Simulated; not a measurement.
# Li2Se, PBE: a self-consistent calculation at fixed positions

Program: an electronic-structure code (development build), plane waves with its own PAW datasets. The cell matches entry 1011373 of the Crystallography Open Database, at 0.994 times its volume per atom.

## Input

Lengths are in Å, energies in eV and positions fractional. Keys for the starting density, mixing and convergence are left out.

```yaml
crystal:
  lattice:
    - [0.0, 2.996559, 2.996559]
    - [2.996559, 0.0, 2.996559]
    - [2.996559, 2.996559, 0.0]
  atoms:
    - { symbol: Li, position: [0.25, 0.25, 0.25] }
    - { symbol: Li, position: [0.75, 0.75, 0.75] }
    - { symbol: Se, position: [0.0, 0.0, 0.0] }
kpoints:
  mp_grid: { grid: [5, 5, 5], shift: [0.0, 0.0, 0.0] }
magnetization:
  spin_polarized: false
scf:
  occupations: { method: fermi_dirac, width: 0.0584 }
  lower_state_search: "off"
hamiltonian:
  pseudopotentials: { kind: paw }
  xc: pbe
basis:
  ecutwfc: 420
```

## Result

- Free energy: -5882.2638 eV per cell, -1960.7546 eV per atom (its zero depends on the PAW datasets)
- Energy extrapolated to zero smearing: -5882.2638 eV per cell
- Valence electrons: 22
- k-points at the start of the run: 10
- Spin: not polarised

Electrons near each atom are the smooth valence density's integral over a sphere (radii in Å: Li 1.40, Se 1.40). The spheres may overlap, only waves up to 11 Å⁻¹ are summed, and the values aren't ionic charges.

| Atom | Electrons |
|---|---|
| Li 1 | 2.80 |
| Li 2 | 2.80 |
| Se 3 | 15.18 |

Long-wave Fourier components of the smooth valence density, as its integral over the cell times exp(-iG·r), in electrons:

| h k l | d, Å | Re | Im |
|---|---|---|---|
| 0 0 1 | 3.460 | 12.0 | 0.00 |
| 0 1 0 | 3.460 | 12.0 | 0.00 |
| 1 0 0 | 3.460 | 12.0 | 0.00 |
| 1 1 1 | 3.460 | 12.0 | 0.00 |
| 0 1 1 | 2.997 | 7.25 | 0.00 |
| 1 0 1 | 2.997 | 7.25 | 0.00 |
| 1 1 0 | 2.997 | 7.25 | 0.00 |
| 0 1 -1 | 2.119 | 11.3 | 0.00 |
| 1 0 -1 | 2.119 | 11.3 | 0.00 |
| 1 1 2 | 2.119 | 11.3 | 0.00 |
| 1 2 1 | 2.119 | 11.3 | 0.00 |
| 1 -1 0 | 2.119 | 11.3 | 0.00 |
| 2 1 1 | 2.119 | 11.3 | 0.00 |
| 1 1 -1 | 1.807 | 6.91 | 0.00 |

This state isn't known to be the ground state.
